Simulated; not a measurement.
# N2BCl2Sr2, PBEsol: a self-consistent calculation at fixed positions

Program: an electronic-structure code (development build), plane waves with its own PAW datasets. The cell is a known structure type with other elements put in, at an estimated volume. It was generated, and needn't be a real material.

## Input

Lengths are in Å, energies in eV and positions fractional. Keys for the starting density, mixing and convergence are left out.

```yaml
crystal:
  lattice:
    - [0.0, 4.2679, 0.0]
    - [4.830605, -2.13395, 0.0]
    - [0.992778, 0.0, -7.210943]
  atoms:
    - { symbol: "N", position: [0.1156, 0.2312, 0.5542] }
    - { symbol: "N", position: [0.8844, 0.7688, 0.4458] }
    - { symbol: B, position: [0.0, 0.0, 0.5] }
    - { symbol: Cl, position: [0.37041, 0.74082, 0.85173] }
    - { symbol: Cl, position: [0.62959, 0.25918, 0.14827] }
    - { symbol: Sr, position: [0.31766, 0.63532, 0.27079] }
    - { symbol: Sr, position: [0.68234, 0.36468, 0.72921] }
kpoints:
  mp_grid: { grid: [5, 4, 3], shift: [0.5, 0.5, 0.0] }
magnetization:
  spin_polarized: false
scf:
  occupations: { method: fermi_dirac, width: 0.1281 }
  lower_state_search: "off"
hamiltonian:
  pseudopotentials: { kind: paw }
  xc: pbesol
basis:
  ecutwfc: 420
```

## Result

- Free energy: -10024.9570 eV per cell, -1432.1367 eV per atom (its zero depends on the PAW datasets)
- Energy extrapolated to zero smearing: -10024.8319 eV per cell
- Valence electrons: 47
- k-points at the start of the run: 30
- Spin: not polarised

Electrons near each atom are the smooth valence density's integral over a sphere (radii in Å: N 1.02, B 1.15, Cl 1.28, Sr 1.40). The spheres may overlap, only waves up to 11 Å⁻¹ are summed, and the values aren't ionic charges.

| Atom | Electrons |
|---|---|
| N 1 | 5.13 |
| N 2 | 5.13 |
| B 3 | 5.19 |
| Cl 4 | 6.23 |
| Cl 5 | 6.23 |
| Sr 6 | 8.02 |
| Sr 7 | 8.02 |

Long-wave Fourier components of the smooth valence density, as its integral over the cell times exp(-iG·r), in electrons:

| h k l | d, Å | Re | Im |
|---|---|---|---|
| 0 0 1 | 7.211 | -6.30 | 0.00 |
| 0 1 0 | 4.785 | -6.74 | 0.00 |
| 0 1 1 | 4.264 | 2.24 | 0.00 |
| 1 0 0 | 3.898 | -3.49 | 0.00 |
| 1 -1 0 | 3.898 | -3.49 | 0.00 |
| 0 1 -1 | 3.758 | -5.85 | 0.00 |
| 0 0 2 | 3.606 | -5.56 | 0.00 |
| 1 0 1 | 3.512 | -13.2 | 0.00 |
| 1 -1 -1 | 3.512 | -13.2 | 0.00 |
| 1 0 -1 | 3.352 | -6.71 | 0.00 |
| 1 -1 1 | 3.352 | -6.71 | 0.00 |
| 0 1 2 | 3.089 | -5.27 | 0.00 |
| 1 0 2 | 2.723 | 12.7 | 0.00 |
| 1 -1 -2 | 2.723 | 12.7 | 0.00 |

This state isn't known to be the ground state.
